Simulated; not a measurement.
# I4Si2, LDA: a self-consistent calculation at fixed positions

Program: an electronic-structure code (development build), plane waves with its own PAW datasets. The cell is a known structure type with other elements put in, at an estimated volume. It was generated, and needn't be a real material.

## Input

Lengths are in Å, energies in eV and positions fractional. Keys for the starting density, mixing and convergence are left out.

```yaml
crystal:
  lattice:
    - [0.0, 0.0, 6.781382]
    - [5.829277, -3.39802, 3.390691]
    - [5.829277, 3.39802, -3.390691]
  atoms:
    - { symbol: I, position: [0.2088, 0.9094, 0.327] }
    - { symbol: I, position: [0.7912, 0.0906, 0.673] }
    - { symbol: I, position: [0.2912, 0.327, 0.9094] }
    - { symbol: I, position: [0.7088, 0.673, 0.0906] }
    - { symbol: Si, position: [0.25, 0.0, 0.0] }
    - { symbol: Si, position: [0.75, 0.0, 0.0] }
kpoints:
  mp_grid: { grid: [4, 3, 3], shift: [0.5, 0.5, 0.5] }
magnetization:
  spin_polarized: false
scf:
  occupations: { method: methfessel_paxton, width: 0.2449 }
  lower_state_search: "off"
hamiltonian:
  pseudopotentials: { kind: paw }
  xc: lda
basis:
  ecutwfc: 420
```

## Result

- Free energy: -30638.6134 eV per cell, -5106.4356 eV per atom (its zero depends on the PAW datasets)
- Energy extrapolated to zero smearing: -30638.6140 eV per cell
- Valence electrons: 76
- k-points at the start of the run: 12
- Spin: not polarised

Electrons near each atom are the smooth valence density's integral over a sphere (radii in Å: I 1.40, Si 1.40). The spheres may overlap, only waves up to 11 Å⁻¹ are summed, and the values aren't ionic charges.

| Atom | Electrons |
|---|---|
| I 1 | 15.15 |
| I 2 | 15.15 |
| I 3 | 15.15 |
| I 4 | 15.15 |
| Si 5 | 3.20 |
| Si 6 | 3.20 |

Long-wave Fourier components of the smooth valence density, as its integral over the cell times exp(-iG·r), in electrons:

| h k l | d, Å | Re | Im |
|---|---|---|---|
| 0 0 1 | 5.871 | 16.5 | 0.00 |
| 0 1 0 | 5.871 | 16.5 | 0.00 |
| 0 1 1 | 5.829 | 10.4 | 0.00 |
| 1 0 -2 | 3.706 | -45.6 | 0.00 |
| 1 1 1 | 3.706 | -45.6 | 0.00 |
| 1 2 0 | 3.706 | 45.6 | 0.00 |
| 1 -1 -1 | 3.706 | 45.6 | 0.00 |
| 0 1 -1 | 3.398 | -35.8 | 0.00 |
| 2 1 -1 | 3.391 | 41.7 | 0.00 |
| 0 1 2 | 3.374 | -4.24 | 0.00 |
| 0 2 1 | 3.374 | -4.24 | 0.00 |
| 1 0 1 | 2.940 | -13.5 | 0.00 |
| 1 1 -2 | 2.940 | -13.5 | 0.00 |
| 1 2 -1 | 2.940 | 13.5 | 0.00 |

This state isn't known to be the ground state.
